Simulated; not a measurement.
# Ca2Ti2O6, PBE +U: a self-consistent calculation at fixed positions

Program: an electronic-structure code (development build), plane waves with its own PAW datasets. The cell matches entry 1567490 of the Crystallography Open Database, at 0.983 times its volume per atom.

## Input

Lengths are in Å, energies in eV and positions fractional. Keys for the starting density, mixing and convergence are left out.

```yaml
crystal:
  lattice:
    - [3.87469647, 0.0, 0.0]
    - [0.0, 7.74939295, 0.0]
    - [0.0, 0.0, 3.87469647]
  atoms:
    - { symbol: Ca, position: [0.0, 0.0, 0.0] }
    - { symbol: Ca, position: [0.0, 0.5, 0.0] }
    - { symbol: Ti, position: [0.5, 0.25, 0.5] }
    - { symbol: Ti, position: [0.5, 0.75, 0.5] }
    - { symbol: O, position: [0.0, 0.25, 0.5] }
    - { symbol: O, position: [0.0, 0.75, 0.5] }
    - { symbol: O, position: [0.5, 0.0, 0.5] }
    - { symbol: O, position: [0.5, 0.5, 0.5] }
    - { symbol: O, position: [0.5, 0.25, 0.0] }
    - { symbol: O, position: [0.5, 0.75, 0.0] }
kpoints:
  mp_grid: { grid: [5, 3, 5], shift: [0.0, 0.5, 0.0] }
magnetization:
  spin_polarized: false
scf:
  occupations: { method: gaussian, width: 0.1325 }
hamiltonian:
  pseudopotentials: { kind: paw }
  xc: pbe
  hubbard:
    projectors: all-electron-ortho-atomic
    sites: [{ species: Ti, l: d, u: 6.2, j: 0.63 }]
basis:
  ecutwfc: 420
```

## Result

- Free energy: -12044.0421 eV per cell, -1204.4042 eV per atom (its zero depends on the PAW datasets)
- Energy extrapolated to zero smearing: -12044.0421 eV per cell
- Valence electrons: 80
- k-points at the start of the run: 12
- Spin: not polarised

Electrons near each atom are the smooth valence density's integral over a sphere (radii in Å: Ca 1.40, Ti 1.40, O 0.95). The spheres may overlap, only waves up to 11 Å⁻¹ are summed, and the values aren't ionic charges.

| Atom | Electrons |
|---|---|
| Ca 1 | 8.35 |
| Ca 2 | 8.35 |
| Ti 3 | 12.06 |
| Ti 4 | 12.06 |
| O 5 | 5.77 |
| O 6 | 5.77 |
| O 7 | 5.77 |
| O 8 | 5.77 |
| O 9 | 5.77 |
| O 10 | 5.77 |

Eigenvalues of the Hubbard occupation matrices (for one spin):

- Ti 3 3d: 0.16 0.16 0.16 0.30 0.30
- Ti 4 3d: 0.16 0.16 0.16 0.30 0.30

Long-wave Fourier components of the smooth valence density, as its integral over the cell times exp(-iG·r), in electrons:

| h k l | d, Å | Re | Im |
|---|---|---|---|
| 0 2 0 | 3.875 | -13.7 | 0.00 |
| 0 0 1 | 3.875 | -13.7 | 0.00 |
| 1 0 0 | 3.875 | -13.7 | 0.00 |
| 0 2 1 | 2.740 | 14.9 | 0.00 |
| 0 2 -1 | 2.740 | 14.9 | 0.00 |
| 1 2 0 | 2.740 | 14.9 | 0.00 |
| 1 -2 0 | 2.740 | 14.9 | 0.00 |
| 1 0 1 | 2.740 | 14.9 | 0.00 |
| 1 0 -1 | 2.740 | 14.9 | 0.00 |
| 1 2 1 | 2.237 | 18.7 | 0.00 |
| 1 2 -1 | 2.237 | 18.7 | 0.00 |
| 1 -2 1 | 2.237 | 18.7 | 0.00 |
| 1 -2 -1 | 2.237 | 18.7 | 0.00 |
| 0 4 0 | 1.937 | 33.4 | 0.00 |

This state isn't known to be the ground state.
